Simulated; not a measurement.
# SiVO3, PBEsol: a self-consistent calculation at fixed positions

Program: an electronic-structure code (development build), plane waves with its own PAW datasets. The cell is a known structure type with other elements put in, at an estimated volume. It was generated, and needn't be a real material.

## Input

Lengths are in Å, energies in eV and positions fractional. Keys for the starting density, mixing and convergence are left out.

```yaml
crystal:
  lattice:
    - [3.61935981, 0.0, 0.0]
    - [0.0, 3.61935981, 0.0]
    - [0.0, 0.0, 3.61935981]
  atoms:
    - { symbol: Si, position: [0.0, 0.0, 0.0] }
    - { symbol: V, position: [0.5, 0.5, 0.5] }
    - { symbol: O, position: [0.0, 0.5, 0.5] }
    - { symbol: O, position: [0.5, 0.0, 0.5] }
    - { symbol: O, position: [0.5, 0.5, 0.0] }
kpoints:
  mp_grid: { grid: [5, 5, 5], shift: [0.5, 0.5, 0.5] }
magnetization:
  spin_polarized: false
scf:
  occupations: { method: fermi_dirac }
  lower_state_search: "off"
hamiltonian:
  pseudopotentials: { kind: paw }
  xc: pbesol
basis:
  ecutwfc: 420
```

## Result

- Free energy: -5188.9032 eV per cell, -1037.7806 eV per atom (its zero depends on the PAW datasets)
- Energy extrapolated to zero smearing: -5188.8948 eV per cell
- Valence electrons: 35
- k-points at the start of the run: 10
- Spin: not polarised

Electrons near each atom are the smooth valence density's integral over a sphere (radii in Å: Si 1.40, V 1.40, O 0.95). The spheres may overlap, only waves up to 11 Å⁻¹ are summed, and the values aren't ionic charges.

| Atom | Electrons |
|---|---|
| Si 1 | 2.62 |
| V 2 | 14.97 |
| O 3 | 5.79 |
| O 4 | 5.79 |
| O 5 | 5.79 |

Long-wave Fourier components of the smooth valence density, as its integral over the cell times exp(-iG·r), in electrons:

| h k l | d, Å | Re | Im |
|---|---|---|---|
| 0 0 1 | 3.619 | -12.7 | 0.00 |
| 0 1 0 | 3.619 | -12.7 | 0.00 |
| 1 0 0 | 3.619 | -12.7 | 0.00 |
| 0 1 1 | 2.559 | 3.82 | 0.00 |
| 0 1 -1 | 2.559 | 3.82 | 0.00 |
| 1 0 1 | 2.559 | 3.82 | 0.00 |
| 1 0 -1 | 2.559 | 3.82 | 0.00 |
| 1 1 0 | 2.559 | 3.82 | 0.00 |
| 1 -1 0 | 2.559 | 3.82 | 0.00 |
| 1 1 1 | 2.090 | 3.77 | 0.00 |
| 1 1 -1 | 2.090 | 3.77 | 0.00 |
| 1 -1 1 | 2.090 | 3.77 | 0.00 |
| 1 -1 -1 | 2.090 | 3.77 | 0.00 |
| 0 0 2 | 1.810 | 12.7 | 0.00 |

This state isn't known to be the ground state.
